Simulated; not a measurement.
# Cs2O2Ni, HSE06: a self-consistent calculation at fixed positions

Program: an electronic-structure code (development build), plane waves with its own PAW datasets. The cell is a known structure type with other elements put in, at an estimated volume. It was generated, and needn't be a real material.

## Input

Lengths are in Å, energies in eV and positions fractional. Keys for the starting density, mixing and convergence are left out.

```yaml
crystal:
  lattice:
    - [0.0, 4.198702, 0.0]
    - [4.198702, 0.0, 0.0]
    - [2.099351, 2.099351, -6.624596]
  atoms:
    - { symbol: Cs, position: [0.3451, 0.3451, 0.3098], spin: 0.0 }
    - { symbol: Cs, position: [0.6549, 0.6549, 0.6902], spin: 0.0 }
    - { symbol: O, position: [0.1273, 0.1273, 0.7454], spin: 0.0 }
    - { symbol: O, position: [0.8727, 0.8727, 0.2546], spin: 0.0 }
    - { symbol: Ni, position: [0.0, 0.0, 0.0], spin: 2.0 }
kpoints:
  mp_grid: { grid: [5, 5, 3], shift: [0, 0, 0] }
magnetization:
  spin_polarized: true
scf:
  occupations: { method: fermi_dirac }
hamiltonian:
  pseudopotentials: { kind: paw }
  xc: hse06
basis:
  ecutwfc: 420
```

## Result

- Free energy: -18324.5676 eV per cell, -3664.9135 eV per atom (its zero depends on the PAW datasets)
- Energy extrapolated to zero smearing: -18324.5676 eV per cell
- Valence electrons: 48
- k-points at the start of the run: 24
- Spin: collinear
- Total spin moment of the cell: about 2.0 μB

Electrons near each atom are the smooth valence density's integral over a sphere (radii in Å: Cs 1.40, O 0.95, Ni 1.38). The spheres may overlap, only waves up to 11 Å⁻¹ are summed, and the values aren't ionic charges. The spin moments are the program's own, from other spheres that don't overlap.

| Atom | Electrons | Spin moment, μB |
|---|---|---|
| Cs 1 | 6.72 | 0.00 |
| Cs 2 | 6.72 | 0.00 |
| O 3 | 5.70 | 0.26 |
| O 4 | 5.70 | 0.26 |
| Ni 5 | 18.70 | 1.40 |

Long-wave Fourier components of the smooth valence density, as its integral over the cell times exp(-iG·r), in electrons:

| h k l | d, Å | Re | Im |
|---|---|---|---|
| 0 0 1 | 6.625 | 11.3 | 0.00 |
| 0 1 0 | 4.003 | 17.1 | 0.00 |
| 0 1 1 | 4.003 | 17.1 | 0.00 |
| 1 0 0 | 4.003 | 17.1 | 0.00 |
| 1 0 1 | 4.003 | 17.1 | 0.00 |
| 0 0 2 | 3.312 | -1.00 | 0.00 |
| 0 1 2 | 3.043 | 12.8 | 0.00 |
| 0 1 -1 | 3.043 | 12.8 | 0.00 |
| 1 0 2 | 3.043 | 12.8 | 0.00 |
| 1 0 -1 | 3.043 | 12.8 | 0.00 |
| 1 1 1 | 2.969 | 28.3 | 0.00 |
| 1 -1 0 | 2.969 | 28.3 | 0.00 |
| 1 1 0 | 2.709 | 10.7 | 0.00 |
| 1 1 2 | 2.709 | 10.7 | 0.00 |

This state isn't known to be the ground state.
